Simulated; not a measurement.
# Se2Pd2Te6, r2SCAN +U: a self-consistent calculation at fixed positions

Program: an electronic-structure code (development build), plane waves with its own PAW datasets. The cell is a known structure type with other elements put in, then strained and with its atoms displaced. It was generated, and needn't be a real material.

## Input

Lengths are in Å, energies in eV and positions fractional. Keys for the starting density, mixing and convergence are left out.

```yaml
crystal:
  lattice:
    - [5.163071, -0.012588, -0.006591]
    - [-0.020774, 8.50123, -0.013939]
    - [-0.915733, -0.010971, 8.074755]
  atoms:
    - { symbol: Se, position: [0.553297, 0.244941, 0.325601] }
    - { symbol: Se, position: [0.435641, 0.739055, 0.696495] }
    - { symbol: Pd, position: [0.998729, 0.997725, 0.986827] }
    - { symbol: Pd, position: [0.01391, 0.503642, 0.002714] }
    - { symbol: Te, position: [0.290231, 0.036126, 0.285287] }
    - { symbol: Te, position: [0.708904, 0.520654, 0.732106] }
    - { symbol: Te, position: [0.695105, 0.950941, 0.730491] }
    - { symbol: Te, position: [0.300485, 0.465636, 0.274697] }
    - { symbol: Te, position: [0.689611, 0.238813, 0.048949] }
    - { symbol: Te, position: [0.306716, 0.760318, 0.943129] }
kpoints:
  mp_grid: { grid: [4, 2, 3], shift: [0.0, 0.0, 0.0] }
magnetization:
  spin_polarized: true
scf:
  occupations: { method: fermi_dirac }
hamiltonian:
  pseudopotentials: { kind: paw }
  xc: r2scan
  hubbard:
    projectors: all-electron-ortho-atomic
    sites: [{ species: Pd, l: d, u: 2.82, j: 0.88 }]
    double_counting: amf
total_charge: -1
basis:
  ecutwfc: 500
```

## Result

- Free energy: -66883.2457 eV per cell, -6688.3246 eV per atom (its zero depends on the PAW datasets)
- Energy extrapolated to zero smearing: -66883.1717 eV per cell
- Valence electrons: 165
- k-points at the start of the run: 14
- Spin: collinear, with every site's spin moment under 0.01 μB

Electrons near each atom are the smooth valence density's integral over a sphere (radii in Å: Se 1.40, Pd 1.40, Te 1.40). The spheres may overlap, only waves up to 11 Å⁻¹ are summed, and the values aren't ionic charges.

| Atom | Electrons |
|---|---|
| Se 1 | 15.60 |
| Se 2 | 15.81 |
| Pd 3 | 17.42 |
| Pd 4 | 17.37 |
| Te 5 | 14.37 |
| Te 6 | 14.31 |
| Te 7 | 14.44 |
| Te 8 | 14.35 |
| Te 9 | 14.19 |
| Te 10 | 14.44 |

Long-wave Fourier components of the smooth valence density, as its integral over the cell times exp(-iG·r), in electrons:

| h k l | d, Å | Re | Im |
|---|---|---|---|
| 0 1 0 | 8.501 | 0.80 | 0.48 |
| 0 0 1 | 8.073 | 40.6 | 2.94 |
| 0 1 -1 | 5.864 | 47.3 | 2.63 |
| 0 1 1 | 5.845 | -45.5 | 2.56 |
| 1 0 0 | 5.129 | -19.3 | -2.33 |
| 1 0 -1 | 4.572 | 63.2 | 0.31 |
| 1 -1 0 | 4.402 | -21.8 | 0.00 |
| 1 1 0 | 4.382 | 21.4 | 1.96 |
| 0 2 0 | 4.251 | 22.6 | 0.65 |
| 1 0 1 | 4.122 | 2.78 | 0.35 |
| 0 0 2 | 4.037 | -15.0 | 8.26 |
| 1 -1 -1 | 4.031 | 7.17 | 3.47 |
| 1 1 -1 | 4.022 | -9.93 | -1.47 |
| 0 2 -1 | 3.766 | 13.5 | 0.70 |

This state isn't known to be the ground state.
